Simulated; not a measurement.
# Co4Ru4Ir4, PBE: a self-consistent calculation at fixed positions

Program: an electronic-structure code (development build), plane waves with its own PAW datasets. The cell is a known structure type with other elements put in, at an estimated volume. It was generated, and needn't be a real material.

## Input

Lengths are in Å, energies in eV and positions fractional. Keys for the starting density, mixing and convergence are left out.

```yaml
crystal:
  lattice:
    - [0.0, 4.589568, 3.464546]
    - [0.0, -4.589568, 3.464546]
    - [5.30121, 0.0, -3.464546]
  atoms:
    - { symbol: Co, position: [0.698, 0.314, 0.966] }
    - { symbol: Co, position: [0.348, 0.732, 0.034] }
    - { symbol: Co, position: [0.482, 0.598, 0.534] }
    - { symbol: Co, position: [0.064, 0.948, 0.466] }
    - { symbol: Ru, position: [0.8667, 0.53984, 0.73014] }
    - { symbol: Ru, position: [0.8097, 0.13656, 0.26986] }
    - { symbol: Ru, position: [0.88656, 0.0597, 0.76986] }
    - { symbol: Ru, position: [0.28984, 0.1167, 0.23014] }
    - { symbol: Ir, position: [0.64864, 0.6168, 0.26544] }
    - { symbol: Ir, position: [0.35136, 0.3832, 0.73456] }
    - { symbol: Ir, position: [0.1332, 0.60136, 0.23456] }
    - { symbol: Ir, position: [0.3668, 0.89864, 0.76544] }
kpoints:
  mp_grid: { grid: [4, 4, 4], shift: [0.5, 0.5, 0.5] }
magnetization:
  spin_polarized: false
scf:
  occupations: { method: fermi_dirac, width: 0.061 }
  lower_state_search: "off"
hamiltonian:
  pseudopotentials: { kind: paw }
  xc: pbe
basis:
  ecutwfc: 420
```

## Result

- Free energy: -91748.8609 eV per cell, -7645.7384 eV per atom (its zero depends on the PAW datasets)
- Energy extrapolated to zero smearing: -91748.7296 eV per cell
- Valence electrons: 200
- k-points at the start of the run: 15
- Spin: not polarised

Electrons near each atom are the smooth valence density's integral over a sphere (radii in Å: Co 1.39, Ru 1.40, Ir 1.40). The spheres may overlap, only waves up to 11 Å⁻¹ are summed, and the values aren't ionic charges.

| Atom | Electrons |
|---|---|
| Co 1 | 18.18 |
| Co 2 | 18.18 |
| Co 3 | 18.18 |
| Co 4 | 18.18 |
| Ru 5 | 15.05 |
| Ru 6 | 15.05 |
| Ru 7 | 15.05 |
| Ru 8 | 15.05 |
| Ir 9 | 16.37 |
| Ir 10 | 16.37 |
| Ir 11 | 16.37 |
| Ir 12 | 16.37 |

Long-wave Fourier components of the smooth valence density, as its integral over the cell times exp(-iG·r), in electrons:

| h k l | d, Å | Re | Im |
|---|---|---|---|
| 0 1 0 | 4.903 | -8.19 | 10.7 |
| 0 1 -1 | 4.903 | -10.7 | -8.19 |
| 1 0 0 | 4.903 | -10.7 | -8.19 |
| 1 0 -1 | 4.903 | -8.19 | 10.7 |
| 1 -1 1 | 3.470 | -41.0 | 0.00 |
| 1 -1 -1 | 3.470 | -41.0 | 0.00 |
| 0 1 1 | 2.978 | 1.12 | -12.9 |
| 0 1 -2 | 2.978 | -12.9 | -1.12 |
| 1 0 1 | 2.978 | -12.9 | -1.12 |
| 1 0 -2 | 2.978 | 1.12 | -12.9 |
| 1 1 0 | 2.900 | 44.7 | -17.9 |
| 1 1 -2 | 2.900 | 44.7 | -17.9 |
| 0 2 -1 | 2.765 | 8.46 | -4.50 |
| 2 0 -1 | 2.765 | 8.46 | -4.50 |

This state isn't known to be the ground state.
